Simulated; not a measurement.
# LiK2F6Ga, r2SCAN: a self-consistent calculation at fixed positions

Program: an electronic-structure code (development build), plane waves with its own PAW datasets. The cell is a known structure type with other elements put in, at an estimated volume. It was generated, and needn't be a real material.

## Input

Lengths are in Å, energies in eV and positions fractional. Keys for the starting density, mixing and convergence are left out.

```yaml
crystal:
  lattice:
    - [2.997065, 5.191067, 0.0]
    - [-2.997065, 5.191067, 0.0]
    - [0.0, 0.0, 4.878564]
  atoms:
    - { symbol: Li, position: [0.0, 0.0, 0.5] }
    - { symbol: K, position: [0.3333, 0.3333, 0.2699] }
    - { symbol: K, position: [0.6666, 0.6667, 0.7301] }
    - { symbol: F, position: [0.1388, 0.1392, 0.7618] }
    - { symbol: F, position: [0.722, 0.1388, 0.7618] }
    - { symbol: F, position: [0.1392, 0.722, 0.7618] }
    - { symbol: F, position: [0.278, 0.8608, 0.2382] }
    - { symbol: F, position: [0.8608, 0.8612, 0.2382] }
    - { symbol: F, position: [0.8612, 0.278, 0.2382] }
    - { symbol: Ga, position: [0.0, 0.0, 0.0] }
kpoints:
  mp_grid: { grid: [4, 4, 4], shift: [0.0, 0.0, 0.5] }
magnetization:
  spin_polarized: false
scf:
  occupations: { method: gaussian, width: 0.0772 }
  lower_state_search: "off"
hamiltonian:
  pseudopotentials: { kind: paw }
  xc: r2scan
basis:
  ecutwfc: 500
```

## Result

- Free energy: -11951.6520 eV per cell, -1195.1652 eV per atom (its zero depends on the PAW datasets)
- Energy extrapolated to zero smearing: -11951.6520 eV per cell
- Valence electrons: 76
- k-points at the start of the run: 20
- Spin: not polarised

Electrons near each atom are the smooth valence density's integral over a sphere (radii in Å: Li 1.40, K 1.40, F 0.96, Ga 1.40). The spheres may overlap, only waves up to 11 Å⁻¹ are summed, and the values aren't ionic charges.

| Atom | Electrons |
|---|---|
| Li 1 | 4.41 |
| K 2 | 7.79 |
| K 3 | 7.79 |
| F 4 | 6.78 |
| F 5 | 6.78 |
| F 6 | 6.78 |
| F 7 | 6.78 |
| F 8 | 6.78 |
| F 9 | 6.78 |
| Ga 10 | 13.91 |

Long-wave Fourier components of the smooth valence density, as the integral over the cell of the density times exp(-iG·r), in electrons:

| h k l | d, Å | Re | Im |
|---|---|---|---|
| 0 1 0 | 5.191 | 20.9 | 0.00 |
| 1 1 0 | 5.191 | 20.9 | 0.00 |
| 1 0 0 | 5.191 | 20.9 | 0.00 |
| 0 0 1 | 4.879 | 9.65 | 0.00 |
| 0 1 1 | 3.555 | 5.95 | 0.00 |
| 0 1 -1 | 3.555 | 12.6 | 0.00 |
| 1 0 1 | 3.555 | 5.96 | 0.00 |
| 1 0 -1 | 3.555 | 12.6 | 0.00 |
| 1 1 1 | 3.555 | 12.6 | 0.00 |
| 1 1 -1 | 3.555 | 5.96 | 0.00 |
| 1 2 0 | 2.997 | 12.7 | 0.06 |
| 1 -1 0 | 2.997 | 12.7 | 0.06 |
| 2 1 0 | 2.997 | 12.7 | -0.05 |
| 0 2 0 | 2.595 | -7.41 | 0.00 |

This state isn't known to be the ground state.
